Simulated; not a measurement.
# AuRh, PBE: a self-consistent calculation at fixed positions

Program: an electronic-structure code (development build), plane waves with its own PAW datasets. The cell is a known structure type with other elements put in, at an estimated volume. It was generated, and needn't be a real material.

## Input

Lengths are in Å, energies in eV and positions fractional. Keys for the starting density, mixing and convergence are left out.

```yaml
crystal:
  lattice:
    - [0.0, 2.50835, 2.50835]
    - [2.50835, 0.0, 2.50835]
    - [2.50835, 2.50835, 0.0]
  atoms:
    - { symbol: Au, position: [0.0, 0.0, 0.0] }
    - { symbol: Rh, position: [0.5, 0.5, 0.5] }
kpoints:
  mp_grid: { grid: [6, 6, 6], shift: [0.0, 0.0, 0.0] }
magnetization:
  spin_polarized: false
scf:
  occupations: { method: fermi_dirac }
  lower_state_search: "off"
hamiltonian:
  pseudopotentials: { kind: paw }
  xc: pbe
basis:
  ecutwfc: 420
```

## Result

- Free energy: -19550.3245 eV per cell, -9775.1623 eV per atom (its zero depends on the PAW datasets)
- Energy extrapolated to zero smearing: -19550.2783 eV per cell
- Valence electrons: 36
- k-points at the start of the run: 16
- Spin: not polarised

Electrons near each atom are the smooth valence density's integral over a sphere (radii in Å: Au 1.40, Rh 1.40). The spheres may overlap, only waves up to 11 Å⁻¹ are summed, and the values aren't ionic charges.

| Atom | Electrons |
|---|---|
| Au 1 | 18.25 |
| Rh 2 | 16.56 |

Long-wave Fourier components of the smooth valence density, as its integral over the cell times exp(-iG·r), in electrons:

| h k l | d, Å | Re | Im |
|---|---|---|---|
| 0 0 1 | 2.896 | 0.92 | 0.00 |
| 0 1 0 | 2.896 | 0.92 | 0.00 |
| 1 0 0 | 2.896 | 0.92 | 0.00 |
| 1 1 1 | 2.896 | 0.92 | 0.00 |
| 0 1 1 | 2.508 | 18.7 | 0.00 |
| 1 0 1 | 2.508 | 18.7 | 0.00 |
| 1 1 0 | 2.508 | 18.7 | 0.00 |
| 0 1 -1 | 1.774 | 11.1 | 0.00 |
| 1 0 -1 | 1.774 | 11.1 | 0.00 |
| 1 1 2 | 1.774 | 11.1 | 0.00 |
| 1 -1 0 | 1.774 | 11.1 | 0.00 |
| 1 2 1 | 1.774 | 11.1 | 0.00 |
| 2 1 1 | 1.774 | 11.1 | 0.00 |
| 0 1 2 | 1.513 | -0.03 | 0.00 |

This state isn't known to be the ground state.
